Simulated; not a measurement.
# Zr8O24Ba8, r2SCAN +U: a self-consistent calculation at fixed positions

Program: an electronic-structure code (development build), plane waves with its own PAW datasets. The cell is a crystal's, with a point defect. It was generated, and needn't be a real material.

## Input

Lengths are in Å, energies in eV and positions fractional. Keys for the starting density, mixing and convergence are left out.

```yaml
crystal:
  lattice:
    - [8.48403618, 0.0, 0.0]
    - [0.0, 8.48403618, 0.0]
    - [0.0, 0.0, 8.48403618]
  atoms:
    - { symbol: Zr, position: [0.0, 0.0, 0.0] }
    - { symbol: Zr, position: [0.0, 0.0, 0.5] }
    - { symbol: Zr, position: [0.0, 0.5, 0.0] }
    - { symbol: Zr, position: [0.0, 0.5, 0.5] }
    - { symbol: Zr, position: [0.5, 0.0, 0.0] }
    - { symbol: Zr, position: [0.5, 0.0, 0.5] }
    - { symbol: Zr, position: [0.5, 0.5, 0.007948818] }
    - { symbol: Zr, position: [0.5, 0.5, 0.492051182] }
    - { symbol: O, position: [0.25, 0.0, 0.0] }
    - { symbol: O, position: [0.25, 0.0, 0.5] }
    - { symbol: O, position: [0.25, 0.5, 0.0] }
    - { symbol: O, position: [0.25, 0.5, 0.5] }
    - { symbol: O, position: [0.75, 0.0, 0.0] }
    - { symbol: O, position: [0.75, 0.0, 0.5] }
    - { symbol: O, position: [0.75, 0.5, 0.0] }
    - { symbol: O, position: [0.75, 0.5, 0.5] }
    - { symbol: O, position: [0.0, 0.25, 0.0] }
    - { symbol: O, position: [0.0, 0.25, 0.5] }
    - { symbol: O, position: [0.0, 0.75, 0.0] }
    - { symbol: O, position: [0.0, 0.75, 0.5] }
    - { symbol: O, position: [0.5, 0.25, 0.0] }
    - { symbol: O, position: [0.5, 0.25, 0.5] }
    - { symbol: O, position: [0.5, 0.75, 0.0] }
    - { symbol: O, position: [0.5, 0.75, 0.5] }
    - { symbol: O, position: [0.0, 0.0, 0.25] }
    - { symbol: O, position: [0.0, 0.0, 0.75] }
    - { symbol: O, position: [0.0, 0.5, 0.25] }
    - { symbol: O, position: [0.0, 0.5, 0.75] }
    - { symbol: O, position: [0.5, 0.0, 0.25] }
    - { symbol: O, position: [0.5, 0.0, 0.75] }
    - { symbol: O, position: [0.5, 0.5, 0.25] }
    - { symbol: O, position: [0.5, 0.5, 0.75], spin: 1.0 }
    - { symbol: Ba, position: [0.25, 0.25, 0.25] }
    - { symbol: Ba, position: [0.25, 0.25, 0.75] }
    - { symbol: Ba, position: [0.25, 0.75, 0.25] }
    - { symbol: Ba, position: [0.25, 0.75, 0.75] }
    - { symbol: Ba, position: [0.75, 0.25, 0.25] }
    - { symbol: Ba, position: [0.75, 0.25, 0.75] }
    - { symbol: Ba, position: [0.75, 0.75, 0.25] }
    - { symbol: Ba, position: [0.75, 0.75, 0.75] }
kpoints:
  mp_grid: { grid: [2, 2, 2], shift: [0.5, 0.5, 0.5] }
magnetization:
  spin_polarized: true
scf:
  occupations: { method: fermi_dirac, width: 0.0585 }
hamiltonian:
  pseudopotentials: { kind: paw }
  xc: r2scan
  hubbard:
    projectors: all-electron-ortho-atomic
    sites: [{ species: O, l: p, u_eff: 7.94 }]
basis:
  ecutwfc: 500
total_charge: 1
```

## Result

- Free energy: -94948.8796 eV per cell, -2373.7220 eV per atom (its zero depends on the PAW datasets)
- Energy extrapolated to zero smearing: -94948.8796 eV per cell
- Valence electrons: 319
- k-points at the start of the run: 4 (the crystal's symmetry wasn't imposed)
- Spin: collinear

Electrons near each atom are the smooth valence density's integral over a sphere (radii in Å: Zr 1.40, O 0.95, Ba 1.40). The spheres may overlap, only waves up to 11 Å⁻¹ are summed, and the values aren't ionic charges. The spin moments are the program's own, from other spheres that don't overlap.

| Atom | Electrons | Spin moment, μB |
|---|---|---|
| Zr 1 | 10.04 | 0.00 |
| Zr 2 | 10.04 | 0.00 |
| Zr 3 | 10.04 | 0.00 |
| Zr 4 | 10.04 | 0.00 |
| Zr 5 | 10.04 | 0.00 |
| Zr 6 | 10.04 | 0.00 |
| Zr 7 | 10.07 | -0.01 |
| Zr 8 | 10.07 | -0.01 |
| O 9 | 5.84 | 0.00 |
| O 10 | 5.84 | 0.00 |
| O 11 | 5.84 | 0.01 |
| O 12 | 5.84 | 0.01 |
| O 13 | 5.84 | 0.00 |
| O 14 | 5.84 | 0.00 |
| O 15 | 5.84 | 0.01 |
| O 16 | 5.84 | 0.01 |
| O 17 | 5.84 | 0.00 |
| O 18 | 5.84 | 0.00 |
| O 19 | 5.84 | 0.00 |
| O 20 | 5.84 | 0.00 |
| O 21 | 5.84 | 0.01 |
| O 22 | 5.84 | 0.01 |
| O 23 | 5.84 | 0.01 |
| O 24 | 5.84 | 0.01 |
| O 25 | 5.84 | 0.00 |
| O 26 | 5.84 | 0.00 |
| O 27 | 5.84 | 0.00 |
| O 28 | 5.84 | 0.00 |
| O 29 | 5.84 | 0.00 |
| O 30 | 5.84 | 0.00 |
| O 31 | 5.88 | 0.00 |
| O 32 | 5.57 | 0.84 |
| Ba 33 | 7.31 | 0.00 |
| Ba 34 | 7.31 | 0.00 |
| Ba 35 | 7.31 | 0.00 |
| Ba 36 | 7.31 | 0.01 |
| Ba 37 | 7.31 | 0.00 |
| Ba 38 | 7.31 | 0.01 |
| Ba 39 | 7.31 | 0.00 |
| Ba 40 | 7.31 | 0.00 |

Long-wave Fourier components of the smooth valence density, as its integral over the cell times exp(-iG·r), in electrons:

| h k l | d, Å | Re | Im |
|---|---|---|---|
| 0 0 1 | 8.484 | 0.00 | -1.29 |
| 0 1 0 | 8.484 | 0.34 | 0.00 |
| 1 0 0 | 8.484 | 0.34 | 0.00 |
| 0 1 1 | 5.999 | 0.00 | 1.20 |
| 0 1 -1 | 5.999 | 0.00 | -1.20 |
| 1 0 1 | 5.999 | 0.00 | 1.20 |
| 1 0 -1 | 5.999 | 0.00 | -1.20 |
| 1 1 0 | 5.999 | -0.39 | 0.00 |
| 1 -1 0 | 5.999 | -0.31 | 0.00 |
| 1 1 1 | 4.898 | 0.00 | -1.21 |
| 1 1 -1 | 4.898 | 0.00 | 1.21 |
| 1 -1 1 | 4.898 | 0.00 | -1.11 |
| 1 -1 -1 | 4.898 | 0.00 | 1.11 |
| 0 0 2 | 4.242 | 61.9 | 0.00 |

This state isn't known to be the ground state.
